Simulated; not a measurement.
# Cu2Ga2Ca, PBE: a self-consistent calculation at fixed positions

Program: an electronic-structure code (development build), plane waves with its own PAW datasets. The cell is a known structure type with other elements put in, at an estimated volume. It was generated, and needn't be a real material.

## Input

Lengths are in Å, energies in eV and positions fractional. Keys for the starting density, mixing and convergence are left out.

```yaml
crystal:
  lattice:
    - [2.052371, 3.55481, 0.0]
    - [-2.052371, 3.55481, 0.0]
    - [0.0, 0.0, 6.707621]
  atoms:
    - { symbol: Cu, position: [0.3333, 0.3334, 0.6297] }
    - { symbol: Cu, position: [0.6667, 0.6666, 0.3703] }
    - { symbol: Ga, position: [0.3333, 0.3334, 0.2387] }
    - { symbol: Ga, position: [0.6667, 0.6666, 0.7613] }
    - { symbol: Ca, position: [0.0, 0.0, 0.0] }
kpoints:
  mp_grid: { grid: [5, 5, 3], shift: [0.0, 0.0, 0.0] }
magnetization:
  spin_polarized: false
scf:
  occupations: { method: cold, width: 0.0114 }
  lower_state_search: "off"
hamiltonian:
  pseudopotentials: { kind: paw }
  xc: pbe
basis:
  ecutwfc: 420
```

## Result

- Free energy: -22633.0135 eV per cell, -4526.6027 eV per atom (its zero depends on the PAW datasets)
- Energy extrapolated to zero smearing: -22633.0133 eV per cell
- Valence electrons: 74
- k-points at the start of the run: 24
- Spin: not polarised

Electrons near each atom are the smooth valence density's integral over a sphere (radii in Å: Cu 1.40, Ga 1.40, Ca 1.40). The spheres may overlap, only waves up to 11 Å⁻¹ are summed, and the values aren't ionic charges.

| Atom | Electrons |
|---|---|
| Cu 1 | 18.39 |
| Cu 2 | 18.39 |
| Ga 3 | 12.06 |
| Ga 4 | 12.06 |
| Ca 5 | 8.51 |

Long-wave Fourier components of the smooth valence density, as its integral over the cell times exp(-iG·r), in electrons:

| h k l | d, Å | Re | Im |
|---|---|---|---|
| 0 0 1 | 6.708 | -14.2 | 0.00 |
| 0 1 0 | 3.555 | -19.1 | 0.00 |
| 1 0 0 | 3.555 | -19.1 | 0.00 |
| 1 1 0 | 3.555 | -19.1 | 0.00 |
| 0 0 2 | 3.354 | -14.6 | 0.00 |
| 0 1 1 | 3.141 | 17.9 | 0.00 |
| 0 1 -1 | 3.141 | 12.5 | 0.00 |
| 1 0 1 | 3.141 | 17.9 | 0.00 |
| 1 0 -1 | 3.141 | 12.5 | 0.00 |
| 1 1 1 | 3.141 | 12.5 | 0.00 |
| 1 1 -1 | 3.141 | 17.9 | 0.00 |
| 0 1 2 | 2.439 | -11.1 | 0.00 |
| 0 1 -2 | 2.439 | 37.8 | 0.00 |
| 1 0 2 | 2.439 | -11.1 | 0.00 |

This state isn't known to be the ground state.
